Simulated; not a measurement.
# Al3Er2Si2, PBE: a self-consistent calculation at fixed positions

Program: an electronic-structure code (development build), plane waves with its own PAW datasets. The cell is strained, with displaced atoms. It was generated, and needn't be a real material.

## Input

Lengths are in Å, energies in eV and positions fractional. Keys for the starting density, mixing and convergence are left out.

```yaml
crystal:
  lattice:
    - [-0.064013, 4.074988, 0.101335]
    - [5.080881, -2.117838, -0.064654]
    - [1.235613, -0.182224, -6.419668]
  atoms:
    - { symbol: Al, position: [0.303905, 0.580629, 0.896428] }
    - { symbol: Al, position: [0.675101, 0.384706, 0.154883] }
    - { symbol: Er, position: [0.636414, 0.262811, 0.678857] }
    - { symbol: Er, position: [0.426672, 0.773321, 0.321831] }
    - { symbol: Si, position: [0.103058, 0.198076, 0.391833] }
    - { symbol: Si, position: [0.900466, 0.833459, 0.643956] }
    - { symbol: Al, position: [0.96255, 0.967673, 0.992933] }
kpoints:
  mp_grid: { grid: [5, 4, 3], shift: [0.0, 0.0, 0.5] }
magnetization:
  spin_polarized: false
scf:
  occupations: { method: fermi_dirac }
  lower_state_search: "off"
hamiltonian:
  pseudopotentials: { kind: paw }
  xc: pbe
basis:
  ecutwfc: 420
```

## Result

- Free energy: -27058.9451 eV per cell, -3865.5636 eV per atom (its zero depends on the PAW datasets)
- Energy extrapolated to zero smearing: -27058.4020 eV per cell
- Valence electrons: 61
- k-points at the start of the run: 31
- Spin: not polarised

Electrons near each atom are the smooth valence density's integral over a sphere (radii in Å: Al 1.40, Er 1.40, Si 1.40). The spheres may overlap, only waves up to 11 Å⁻¹ are summed, and the values aren't ionic charges.

| Atom | Electrons |
|---|---|
| Al 1 | 2.09 |
| Al 2 | 2.14 |
| Er 3 | 20.14 |
| Er 4 | 20.15 |
| Si 5 | 3.61 |
| Si 6 | 3.62 |
| Al 7 | 2.11 |

Long-wave Fourier components of the smooth valence density, as its integral over the cell times exp(-iG·r), in electrons:

| h k l | d, Å | Re | Im |
|---|---|---|---|
| 0 0 1 | 6.410 | -16.4 | 0.14 |
| 0 1 0 | 4.954 | 2.23 | -0.30 |
| 0 1 1 | 4.341 | 25.6 | -2.23 |
| 1 -1 0 | 3.793 | -17.2 | 2.16 |
| 1 0 0 | 3.736 | -22.5 | 5.33 |
| 0 1 -1 | 3.602 | -27.6 | 3.40 |
| 1 -1 -1 | 3.450 | -14.3 | 0.58 |
| 1 0 1 | 3.265 | -7.73 | 1.77 |
| 0 0 2 | 3.205 | -18.3 | 0.13 |
| 1 0 -1 | 3.192 | 25.6 | -5.48 |
| 1 -1 1 | 3.106 | 27.7 | -2.23 |
| 0 1 2 | 2.961 | -21.1 | 2.36 |
| 1 -1 -2 | 2.607 | 27.4 | -1.77 |
| 1 -2 0 | 2.592 | 19.9 | 0.46 |

This state isn't known to be the ground state.
